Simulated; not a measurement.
# H8N4Se4, r2SCAN: a self-consistent calculation at fixed positions

Program: an electronic-structure code (development build), plane waves with its own PAW datasets. The cell is a known structure type with other elements put in, then strained and with its atoms displaced. It was generated, and needn't be a real material.

## Input

Lengths are in Å, energies in eV and positions fractional. Keys for the starting density, mixing and convergence are left out.

```yaml
crystal:
  lattice:
    - [-4.610202, -0.03813, 4.10912]
    - [4.726468, -0.040877, 4.238194]
    - [0.056528, 5.333192, 4.122417]
  atoms:
    - { symbol: H, position: [0.335106, 0.407311, 0.892222] }
    - { symbol: H, position: [0.30435, 0.223735, 0.096115] }
    - { symbol: H, position: [0.586309, 0.664609, 0.123048] }
    - { symbol: H, position: [0.773737, 0.702051, 0.890475] }
    - { symbol: H, position: [0.419467, 0.855587, 0.606401] }
    - { symbol: H, position: [0.454361, 0.02808, 0.394598] }
    - { symbol: H, position: [0.150425, 0.577569, 0.397247] }
    - { symbol: H, position: [0.966848, 0.544766, 0.613031] }
    - { symbol: "N", position: [0.242331, 0.245237, 0.990774] }
    - { symbol: "N", position: [0.767544, 0.768762, 0.997169] }
    - { symbol: "N", position: [0.514886, 0.009149, 0.487833] }
    - { symbol: "N", position: [0.999862, 0.481851, 0.501233] }
    - { symbol: Se, position: [0.859256, 0.851197, 0.292842] }
    - { symbol: Se, position: [0.143849, 0.144012, 0.70805] }
    - { symbol: Se, position: [0.894289, 0.397496, 0.200416] }
    - { symbol: Se, position: [0.589096, 0.10133, 0.797981] }
kpoints:
  mp_grid: { grid: [4, 4, 4], shift: [0.0, 0.0, 0.5] }
magnetization:
  spin_polarized: false
scf:
  occupations: { method: fermi_dirac }
  lower_state_search: "off"
hamiltonian:
  pseudopotentials: { kind: paw }
  xc: r2scan
basis:
  ecutwfc: 500
```

## Result

- Free energy: -23563.4841 eV per cell, -1472.7178 eV per atom (its zero depends on the PAW datasets)
- Energy extrapolated to zero smearing: -23563.3601 eV per cell
- Valence electrons: 92
- k-points at the start of the run: 32
- Spin: not polarised

Electrons near each atom are the smooth valence density's integral over a sphere (radii in Å: H 0.66, N 1.02, Se 1.40). The spheres may overlap, only waves up to 11 Å⁻¹ are summed, and the values aren't ionic charges.

| Atom | Electrons |
|---|---|
| H 1 | 1.20 |
| H 2 | 1.23 |
| H 3 | 0.98 |
| H 4 | 1.09 |
| H 5 | 1.25 |
| H 6 | 1.42 |
| H 7 | 1.34 |
| H 8 | 1.10 |
| N 9 | 5.32 |
| N 10 | 5.14 |
| N 11 | 5.41 |
| N 12 | 5.31 |
| Se 13 | 14.60 |
| Se 14 | 14.58 |
| Se 15 | 14.58 |
| Se 16 | 14.61 |

Long-wave Fourier components of the smooth valence density, as its integral over the cell times exp(-iG·r), in electrons:

| h k l | d, Å | Re | Im |
|---|---|---|---|
| 0 1 0 | 5.475 | 16.3 | -16.0 |
| 0 1 1 | 5.406 | 16.3 | 15.5 |
| 0 0 1 | 5.372 | 1.00 | 0.12 |
| 1 0 0 | 5.361 | 15.9 | 14.9 |
| 1 0 1 | 5.297 | 16.8 | -15.8 |
| 1 -1 0 | 4.667 | -0.06 | -1.27 |
| 1 1 1 | 4.172 | 0.25 | -1.10 |
| 1 -1 1 | 3.523 | 5.58 | -0.10 |
| 1 -1 -1 | 3.523 | 5.32 | -1.15 |
| 1 1 0 | 3.326 | -30.0 | 0.20 |
| 1 1 2 | 3.265 | -30.2 | -0.76 |
| 0 2 1 | 3.154 | 27.4 | 0.61 |
| 0 1 -1 | 3.134 | -20.3 | -20.5 |
| 1 0 -1 | 3.112 | -20.9 | 20.4 |

This state isn't known to be the ground state.
